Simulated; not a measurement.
# Au4Bi7, a composed functional: a self-consistent calculation at fixed positions

Program: an electronic-structure code (development build), plane waves with its own PAW datasets. The cell is a known structure type with other elements put in, at an estimated volume, with no exact symmetry. It was generated, and needn't be a real material.

## Input

Lengths are in Å, energies in eV and positions fractional. Keys for the starting density, mixing and convergence are left out.

```yaml
crystal:
  lattice:
    - [8.35659905, -0.05004786, 0.04706462]
    - [-4.22164277, 7.12843675, 0.07149566]
    - [0.02613236, 0.06092593, 4.55738576]
  atoms:
    - { symbol: Au, position: [0.317201, 0.631116, 0.965898] }
    - { symbol: Au, position: [0.787025, 0.205502, 0.570944] }
    - { symbol: Au, position: [0.416298, 0.168731, 0.483004] }
    - { symbol: Au, position: [0.811868, 0.565225, 0.417291] }
    - { symbol: Bi, position: [0.218012, 0.807978, 0.491517] }
    - { symbol: Bi, position: [0.595144, 0.77815, 0.484714] }
    - { symbol: Bi, position: [0.201248, 0.412726, 0.500518] }
    - { symbol: Bi, position: [0.557326, 0.484687, 0.028834] }
    - { symbol: Bi, position: [0.88558, 0.388316, 0.022936] }
    - { symbol: Bi, position: [0.493324, 0.070716, 0.879736] }
    - { symbol: Bi, position: [0.013173, 0.964311, 0.008816] }
kpoints:
  mp_grid: { grid: [3, 3, 4], shift: [0.0, 0.5, 0.0] }
magnetization:
  spin_polarized: false
scf:
  occupations: { method: fermi_dirac, width: 0.0223 }
  lower_state_search: "off"
hamiltonian:
  pseudopotentials: { kind: paw }
  xc: { exchange: r2scan, correlation: pbe }
basis:
  ecutwfc: 500
```

## Result

- Free energy: -139502.8304 eV per cell, -12682.0755 eV per atom (its zero depends on the PAW datasets)
- Energy extrapolated to zero smearing: -139502.8255 eV per cell
- Valence electrons: 181
- k-points at the start of the run: 19
- Spin: not polarised

Electrons near each atom are the smooth valence density's integral over a sphere (radii in Å: Au 1.40, Bi 1.40). The spheres may overlap, only waves up to 11 Å⁻¹ are summed, and the values aren't ionic charges.

| Atom | Electrons |
|---|---|
| Au 1 | 18.04 |
| Au 2 | 18.20 |
| Au 3 | 18.36 |
| Au 4 | 18.02 |
| Bi 5 | 12.97 |
| Bi 6 | 12.83 |
| Bi 7 | 12.90 |
| Bi 8 | 12.92 |
| Bi 9 | 13.08 |
| Bi 10 | 13.45 |
| Bi 11 | 12.68 |

Long-wave Fourier components of the smooth valence density, as its integral over the cell times exp(-iG·r), in electrons:

| h k l | d, Å | Re | Im |
|---|---|---|---|
| 1 -1 0 | 7.241 | -24.2 | -8.64 |
| 1 0 0 | 7.163 | -18.2 | 2.05 |
| 0 1 0 | 7.101 | -17.0 | -6.25 |
| 0 0 1 | 4.556 | -19.4 | 2.40 |
| 2 -1 0 | 4.178 | 8.92 | 0.81 |
| 1 -2 0 | 4.141 | 6.39 | -27.1 |
| 1 1 0 | 4.097 | 9.65 | -7.04 |
| 1 0 1 | 3.886 | 7.43 | -14.1 |
| 0 1 1 | 3.882 | 2.25 | 21.2 |
| 1 -1 -1 | 3.862 | 20.5 | 21.7 |
| 1 -1 1 | 3.850 | -2.32 | -4.66 |
| 1 0 -1 | 3.804 | -1.39 | 0.27 |
| 0 1 -1 | 3.789 | -14.6 | -5.46 |
| 2 -2 0 | 3.620 | -11.8 | -7.08 |

This state isn't known to be the ground state.
